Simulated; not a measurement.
# Ho3Al9, PBE: a self-consistent calculation at fixed positions

Program: an electronic-structure code (development build), plane waves with its own PAW datasets. The cell matches entry 1535345 of the Crystallography Open Database, at 1.010 times its volume per atom.

## Input

Lengths are in Å, energies in eV and positions fractional. Keys for the starting density, mixing and convergence are left out.

```yaml
crystal:
  lattice:
    - [6.152848, 0.0, 0.0]
    - [-3.076424, 5.328525, 0.0]
    - [0.0, -3.552347, 7.019114]
  atoms:
    - { symbol: Ho, position: [0.0, 0.0, 0.0] }
    - { symbol: Al, position: [0.5, 0.0, 0.0] }
    - { symbol: Al, position: [0.0, 0.5, 0.0] }
    - { symbol: Al, position: [0.5, 0.5, 0.0] }
    - { symbol: Ho, position: [0.21754, 0.43508, 0.65262] }
    - { symbol: Ho, position: [0.78246, 0.56492, 0.34738] }
    - { symbol: Al, position: [0.2964, 0.5928, 0.3309] }
    - { symbol: Al, position: [0.7381, 0.0345, 0.3309] }
    - { symbol: Al, position: [0.2964, 0.0345, 0.3309] }
    - { symbol: Al, position: [0.2619, 0.9655, 0.6691] }
    - { symbol: Al, position: [0.7036, 0.4072, 0.6691] }
    - { symbol: Al, position: [0.7036, 0.9655, 0.6691] }
kpoints:
  mp_grid: { grid: [4, 4, 3], shift: [0.0, 0.5, 0.0] }
magnetization:
  spin_polarized: false
scf:
  occupations: { method: fermi_dirac }
  lower_state_search: "off"
hamiltonian:
  pseudopotentials: { kind: paw }
  xc: pbe
basis:
  ecutwfc: 420
```

## Result

- Free energy: -38793.2520 eV per cell, -3232.7710 eV per atom (its zero depends on the PAW datasets)
- Energy extrapolated to zero smearing: -38792.2513 eV per cell
- Valence electrons: 90
- k-points at the start of the run: 16
- Spin: not polarised

Electrons near each atom are the smooth valence density's integral over a sphere (radii in Å: Ho 1.40, Al 1.40). The spheres may overlap, only waves up to 11 Å⁻¹ are summed, and the values aren't ionic charges.

| Atom | Electrons |
|---|---|
| Ho 1 | 19.08 |
| Al 2 | 2.06 |
| Al 3 | 2.06 |
| Al 4 | 2.06 |
| Ho 5 | 19.09 |
| Ho 6 | 19.09 |
| Al 7 | 2.13 |
| Al 8 | 2.13 |
| Al 9 | 2.13 |
| Al 10 | 2.13 |
| Al 11 | 2.13 |
| Al 12 | 2.13 |

Long-wave Fourier components of the smooth valence density, as its integral over the cell times exp(-iG·r), in electrons:

| h k l | d, Å | Re | Im |
|---|---|---|---|
| 0 0 1 | 7.019 | -2.68 | 0.00 |
| 1 0 0 | 5.166 | 20.8 | 0.00 |
| 1 -1 0 | 5.166 | 20.8 | 0.00 |
| 0 1 -1 | 5.166 | 20.8 | 0.00 |
| 0 1 0 | 4.754 | -12.4 | 0.00 |
| 1 0 -1 | 4.754 | -12.4 | 0.00 |
| 1 -1 1 | 4.754 | -12.4 | 0.00 |
| 0 1 -2 | 3.745 | 34.7 | 0.00 |
| 1 0 1 | 3.745 | 34.7 | 0.00 |
| 1 -1 -1 | 3.745 | 34.7 | 0.00 |
| 0 0 2 | 3.510 | 4.62 | 0.00 |
| 1 0 -2 | 3.304 | 37.6 | 0.00 |
| 1 -1 2 | 3.304 | 37.6 | 0.00 |
| 0 1 1 | 3.304 | 37.6 | 0.00 |

This state isn't known to be the ground state.
